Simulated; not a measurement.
# LaTe, PBE with spin-orbit coupling: a self-consistent calculation at fixed positions

Program: an electronic-structure code (development build), plane waves with its own PAW datasets. The cell matches entry 9008663 of the Crystallography Open Database, at 0.971 times its volume per atom.

## Input

Lengths are in Å, energies in eV and positions fractional. Keys for the starting density, mixing and convergence are left out.

```yaml
crystal:
  lattice:
    - [0.0, 3.17291339, 3.17291339]
    - [3.17291339, 0.0, 3.17291339]
    - [3.17291339, 3.17291339, 0.0]
  atoms:
    - { symbol: La, position: [0.0, 0.0, 0.0] }
    - { symbol: Te, position: [0.5, 0.5, 0.5] }
kpoints:
  mp_grid: { grid: [5, 5, 5], shift: [0.0, 0.0, 0.0] }
magnetization:
  noncollinear: true
  spin_orbit: true
scf:
  occupations: { method: cold, width: 0.0233 }
hamiltonian:
  pseudopotentials: { kind: paw_fr }
  xc: pbe
basis:
  ecutwfc: 420
```

## Result

- Free energy: -13241.2056 eV per cell, -6620.6028 eV per atom (its zero depends on the PAW datasets)
- Energy extrapolated to zero smearing: -13241.2051 eV per cell
- Valence electrons: 27
- k-points at the start of the run: 10
- Spin: spinor wavefunctions, with every site's spin moment under 0.01 μB

Electrons near each atom are the smooth valence density's integral over a sphere (radii in Å: La 1.40, Te 1.40). The spheres may overlap, only waves up to 11 Å⁻¹ are summed, and the values aren't ionic charges.

| Atom | Electrons |
|---|---|
| La 1 | 8.24 |
| Te 2 | 14.30 |

Long-wave Fourier components of the smooth valence density, as its integral over the cell times exp(-iG·r), in electrons:

| h k l | d, Å | Re | Im |
|---|---|---|---|
| 0 0 1 | 3.664 | -5.65 | 0.00 |
| 0 1 0 | 3.664 | -5.65 | 0.00 |
| 1 0 0 | 3.664 | -5.65 | 0.00 |
| 1 1 1 | 3.664 | -5.65 | 0.00 |
| 0 1 1 | 3.173 | 14.2 | 0.00 |
| 1 0 1 | 3.173 | 14.2 | 0.00 |
| 1 1 0 | 3.173 | 14.2 | 0.00 |
| 0 1 -1 | 2.244 | 9.02 | 0.00 |
| 1 0 -1 | 2.244 | 9.02 | 0.00 |
| 1 1 2 | 2.244 | 9.02 | 0.00 |
| 1 -1 0 | 2.244 | 9.02 | 0.00 |
| 1 2 1 | 2.244 | 9.02 | 0.00 |
| 2 1 1 | 2.244 | 9.02 | 0.00 |
| 0 1 2 | 1.913 | -4.37 | 0.00 |

A later search on this cell and these settings reached a state 1.3 meV per atom lower, so the state above isn't the ground state.
